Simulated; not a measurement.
# Ba2Br2F2, PBEsol: a self-consistent calculation at fixed positions

Program: an electronic-structure code (development build), plane waves with its own PAW datasets. The cell is a known structure type with other elements put in, at an estimated volume, with no exact symmetry. It was generated, and needn't be a real material.

## Input

Lengths are in Å, energies in eV and positions fractional. Keys for the starting density, mixing and convergence are left out.

```yaml
crystal:
  lattice:
    - [4.58931239, 0.01254166, 0.00017349]
    - [0.01254166, 4.62236813, -0.00703337]
    - [0.00028646, -0.01160966, 7.57708626]
  atoms:
    - { symbol: Ba, position: [0.222566, 0.24642, 0.185715] }
    - { symbol: Ba, position: [0.639732, 0.677155, 0.82529] }
    - { symbol: Br, position: [0.194902, 0.260965, 0.666154] }
    - { symbol: Br, position: [0.827286, 0.768373, 0.403393] }
    - { symbol: F, position: [0.727381, 0.162475, 0.97034] }
    - { symbol: F, position: [0.238313, 0.776536, 0.069586] }
kpoints:
  mp_grid: { grid: [4, 4, 3], shift: [0.5, 0.5, 0.5] }
magnetization:
  spin_polarized: false
scf:
  occupations: { method: fermi_dirac }
  lower_state_search: "off"
hamiltonian:
  pseudopotentials: { kind: paw }
  xc: pbesol
basis:
  ecutwfc: 420
```

## Result

- Free energy: -18811.1467 eV per cell, -3135.1911 eV per atom (its zero depends on the PAW datasets)
- Energy extrapolated to zero smearing: -18811.1467 eV per cell
- Valence electrons: 48
- k-points at the start of the run: 24
- Spin: not polarised

Electrons near each atom are the smooth valence density's integral over a sphere (radii in Å: Ba 1.40, Br 1.40, F 0.96). The spheres may overlap, only waves up to 11 Å⁻¹ are summed, and the values aren't ionic charges.

| Atom | Electrons |
|---|---|
| Ba 1 | 7.36 |
| Ba 2 | 7.35 |
| Br 3 | 6.10 |
| Br 4 | 6.08 |
| F 5 | 6.68 |
| F 6 | 6.71 |

Long-wave Fourier components of the smooth valence density, as its integral over the cell times exp(-iG·r), in electrons:

| h k l | d, Å | Re | Im |
|---|---|---|---|
| 0 0 1 | 7.577 | 11.5 | -0.03 |
| 0 1 0 | 4.622 | 2.18 | 0.24 |
| 1 0 0 | 4.589 | 0.72 | -1.60 |
| 0 1 -1 | 3.951 | 1.93 | 1.57 |
| 0 1 1 | 3.941 | 3.93 | -3.47 |
| 1 0 1 | 3.925 | -10.2 | -4.83 |
| 1 0 -1 | 3.925 | 2.25 | 3.11 |
| 0 0 2 | 3.788 | 2.77 | -1.71 |
| 1 1 0 | 3.266 | -1.32 | -0.23 |
| 1 -1 0 | 3.248 | 2.99 | 2.60 |
| 1 1 -1 | 3.001 | 7.61 | 1.08 |
| 1 1 1 | 2.997 | 13.4 | -0.36 |
| 1 -1 1 | 2.988 | -13.2 | 3.75 |
| 1 -1 -1 | 2.983 | -7.71 | -0.13 |

This state isn't known to be the ground state.
